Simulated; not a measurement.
# Ir2B2ZnFe2Li2P2, a composed functional: a self-consistent calculation at fixed positions

Program: an electronic-structure code (development build), plane waves with its own PAW datasets. The cell is a stack of two films. It was generated, and needn't be a real material.

## Input

Lengths are in Å, energies in eV and positions fractional. Keys for the starting density, mixing and convergence are left out.

```yaml
crystal:
  lattice:
    - [3.370378, -0.017229, -0.084845]
    - [0.017229, -3.2426, 0.060774]
    - [-0.342932, -0.245641, 12.950506]
  atoms:
    - { symbol: Ir, position: [0.52895, 0.72891, 0.051903] }
    - { symbol: Ir, position: [0.010809, 0.24001, 0.230712] }
    - { symbol: B, position: [0.533653, 0.169845, 0.140908] }
    - { symbol: B, position: [0.008434, 0.760349, 0.138595] }
    - { symbol: Zn, position: [0.539826, 0.756095, 0.324468] }
    - { symbol: Fe, position: [0.601365, 0.50024, 0.671211] }
    - { symbol: Fe, position: [0.182831, 0.950667, 0.680099] }
    - { symbol: Li, position: [0.630024, 0.037328, 0.522459] }
    - { symbol: Li, position: [0.175744, 0.547273, 0.809184] }
    - { symbol: P, position: [0.656406, 0.026018, 0.807607] }
    - { symbol: P, position: [0.182713, 0.552186, 0.540148] }
kpoints:
  mp_grid: { grid: [5, 6, 2], shift: [0.5, 0.5, 0.5] }
magnetization:
  spin_polarized: false
scf:
  occupations: { method: fermi_dirac }
  lower_state_search: "off"
hamiltonian:
  pseudopotentials: { kind: paw }
  xc: { exchange: r2scan, correlation: pbe }
basis:
  ecutwfc: 500
```

## Result

- Free energy: -38427.6305 eV per cell, -3493.4210 eV per atom (its zero depends on the PAW datasets)
- Energy extrapolated to zero smearing: -38427.5127 eV per cell
- Valence electrons: 100
- k-points at the start of the run: 30
- Spin: not polarised

Electrons near each atom are the smooth valence density's integral over a sphere (radii in Å: Ir 1.40, B 1.15, Zn 1.40, Fe 1.40, Li 1.40, P 1.39). The spheres may overlap, only waves up to 11 Å⁻¹ are summed, and the values aren't ionic charges.

| Atom | Electrons |
|---|---|
| Ir 1 | 16.57 |
| Ir 2 | 16.73 |
| B 3 | 3.76 |
| B 4 | 3.71 |
| Zn 5 | 11.27 |
| Fe 6 | 16.75 |
| Fe 7 | 16.72 |
| Li 8 | 3.52 |
| Li 9 | 3.89 |
| P 10 | 4.84 |
| P 11 | 4.90 |

Long-wave Fourier components of the smooth valence density, as its integral over the cell times exp(-iG·r), in electrons:

| h k l | d, Å | Re | Im |
|---|---|---|---|
| 0 0 1 | 12.931 | -2.84 | 0.18 |
| 0 0 2 | 6.465 | -26.5 | -30.9 |
| 0 0 3 | 4.310 | 26.1 | -2.98 |
| 1 0 0 | 3.367 | -14.0 | -0.70 |
| 1 0 -1 | 3.300 | -8.00 | 6.88 |
| 0 1 0 | 3.241 | 0.08 | 13.0 |
| 0 0 4 | 3.233 | 2.92 | 3.12 |
| 1 0 1 | 3.218 | 4.17 | -1.32 |
| 0 1 1 | 3.172 | -2.80 | 1.71 |
| 0 1 -1 | 3.116 | 2.81 | 4.59 |
| 1 0 -2 | 3.052 | -7.90 | 2.64 |
| 0 1 2 | 2.942 | -2.48 | 11.4 |
| 1 0 2 | 2.925 | -13.7 | 4.95 |
| 0 1 -2 | 2.854 | -1.69 | 7.96 |

This state isn't known to be the ground state.
